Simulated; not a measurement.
# I6Cs2NaTb, a composed functional: a self-consistent calculation at fixed positions

Program: an electronic-structure code (development build), plane waves with its own PAW datasets. The cell is a known structure type with other elements put in, at an estimated volume. It was generated, and needn't be a real material.

## Input

Lengths are in Å, energies in eV and positions fractional. Keys for the starting density, mixing and convergence are left out.

```yaml
crystal:
  lattice:
    - [0.0, 5.88139, 5.88139]
    - [5.88139, 0.0, 5.88139]
    - [5.88139, 5.88139, 0.0]
  atoms:
    - { symbol: I, position: [0.75, 0.25, 0.25] }
    - { symbol: I, position: [0.25, 0.75, 0.25] }
    - { symbol: I, position: [0.25, 0.75, 0.75] }
    - { symbol: I, position: [0.75, 0.25, 0.75] }
    - { symbol: I, position: [0.25, 0.25, 0.75] }
    - { symbol: I, position: [0.75, 0.75, 0.25] }
    - { symbol: Cs, position: [0.25, 0.25, 0.25] }
    - { symbol: Cs, position: [0.75, 0.75, 0.75] }
    - { symbol: Na, position: [0.5, 0.5, 0.5] }
    - { symbol: Tb, position: [0.0, 0.0, 0.0] }
kpoints:
  mp_grid: { grid: [3, 3, 3], shift: [0.0, 0.0, 0.0] }
magnetization:
  spin_polarized: false
scf:
  occupations: { method: cold, width: 0.0492 }
hamiltonian:
  pseudopotentials: { kind: paw }
  xc: { exchange: r2scan, correlation: pbesol }
basis:
  ecutwfc: 500
```

## Result

- Free energy: -68089.0920 eV per cell, -6808.9092 eV per atom (its zero depends on the PAW datasets)
- Energy extrapolated to zero smearing: -68089.0920 eV per cell
- Valence electrons: 148
- k-points at the start of the run: 14 (the crystal's symmetry wasn't imposed)
- Spin: not polarised

Electrons near each atom are the smooth valence density's integral over a sphere (radii in Å: I 1.40, Cs 1.40, Na 1.40, Tb 1.40). The spheres may overlap, only waves up to 11 Å⁻¹ are summed, and the values aren't ionic charges.

| Atom | Electrons |
|---|---|
| I 1 | 15.19 |
| I 2 | 15.19 |
| I 3 | 15.19 |
| I 4 | 15.19 |
| I 5 | 15.19 |
| I 6 | 15.19 |
| Cs 7 | 6.68 |
| Cs 8 | 6.68 |
| Na 9 | 8.35 |
| Tb 10 | 16.73 |

Long-wave Fourier components of the smooth valence density, as its integral over the cell times exp(-iG·r), in electrons:

| h k l | d, Å | Re | Im |
|---|---|---|---|
| 0 0 1 | 6.791 | 8.46 | 0.00 |
| 0 1 0 | 6.791 | 8.46 | 0.00 |
| 1 0 0 | 6.791 | 8.46 | 0.00 |
| 1 1 1 | 6.791 | 8.46 | 0.00 |
| 0 1 1 | 5.881 | 40.5 | 0.00 |
| 1 0 1 | 5.881 | 40.5 | 0.00 |
| 1 1 0 | 5.881 | 40.5 | 0.00 |
| 1 2 1 | 4.159 | 5.54 | 0.00 |
| 2 1 1 | 4.159 | 5.54 | 0.00 |
| 0 1 -1 | 4.159 | 5.53 | 0.00 |
| 1 0 -1 | 4.159 | 5.53 | 0.00 |
| 1 1 2 | 4.159 | 5.54 | 0.00 |
| 1 -1 0 | 4.159 | 5.53 | 0.00 |
| 0 1 2 | 3.547 | 5.82 | 0.00 |

This state isn't known to be the ground state.
